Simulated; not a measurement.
# Ga2Rb2Se4, PBE: a self-consistent calculation at fixed positions

Program: an electronic-structure code (development build), plane waves with its own PAW datasets. The cell is a known structure type with other elements put in, at an estimated volume. It was generated, and needn't be a real material.

## Input

Lengths are in Å, energies in eV and positions fractional. Keys for the starting density, mixing and convergence are left out.

```yaml
crystal:
  lattice:
    - [3.880339, 6.382082, 0.0]
    - [3.880339, -6.382082, 0.0]
    - [2.410606, 0.0, -5.679024]
  atoms:
    - { symbol: Ga, position: [0.9967, 0.0033, 0.75] }
    - { symbol: Ga, position: [0.0033, 0.9967, 0.25] }
    - { symbol: Rb, position: [0.3547, 0.6453, 0.75] }
    - { symbol: Rb, position: [0.6453, 0.3547, 0.25] }
    - { symbol: Se, position: [0.28, 0.08, 0.908] }
    - { symbol: Se, position: [0.92, 0.72, 0.592] }
    - { symbol: Se, position: [0.72, 0.92, 0.092] }
    - { symbol: Se, position: [0.08, 0.28, 0.408] }
kpoints:
  mp_grid: { grid: [3, 3, 3], shift: [0.5, 0.5, 0.5] }
magnetization:
  spin_polarized: false
scf:
  occupations: { method: fermi_dirac }
  lower_state_search: "off"
hamiltonian:
  pseudopotentials: { kind: paw }
  xc: pbe
total_charge: -1
basis:
  ecutwfc: 420
```

## Result

- Free energy: -35977.9436 eV per cell, -4497.2429 eV per atom (its zero depends on the PAW datasets)
- Energy extrapolated to zero smearing: -35977.8720 eV per cell
- Valence electrons: 109
- k-points at the start of the run: 10
- Spin: not polarised

Electrons near each atom are the smooth valence density's integral over a sphere (radii in Å: Ga 1.40, Rb 1.40, Se 1.40). The spheres may overlap, only waves up to 11 Å⁻¹ are summed, and the values aren't ionic charges.

| Atom | Electrons |
|---|---|
| Ga 1 | 12.37 |
| Ga 2 | 12.37 |
| Rb 3 | 7.46 |
| Rb 4 | 7.46 |
| Se 5 | 15.14 |
| Se 6 | 15.14 |
| Se 7 | 15.14 |
| Se 8 | 15.14 |

Long-wave Fourier components of the smooth valence density, as its integral over the cell times exp(-iG·r), in electrons:

| h k l | d, Å | Re | Im |
|---|---|---|---|
| 1 -1 0 | 6.382 | 37.9 | 0.00 |
| 0 1 0 | 6.234 | 34.7 | 0.00 |
| 1 0 0 | 6.234 | 34.7 | 0.00 |
| 0 1 1 | 5.166 | 7.42 | 0.00 |
| 1 0 1 | 5.166 | -7.42 | 0.00 |
| 1 -1 1 | 4.243 | 15.2 | 0.00 |
| 1 -1 -1 | 4.243 | -15.2 | 0.00 |
| 1 -2 0 | 3.655 | 22.7 | 0.00 |
| 2 -1 0 | 3.655 | 22.7 | 0.00 |
| 0 1 -1 | 3.627 | 36.1 | 0.00 |
| 1 0 -1 | 3.627 | -36.1 | 0.00 |
| 1 1 0 | 3.572 | -1.01 | 0.00 |
| 1 -2 -1 | 3.398 | 21.0 | 0.00 |
| 2 -1 1 | 3.398 | -21.0 | 0.00 |

This state isn't known to be the ground state.
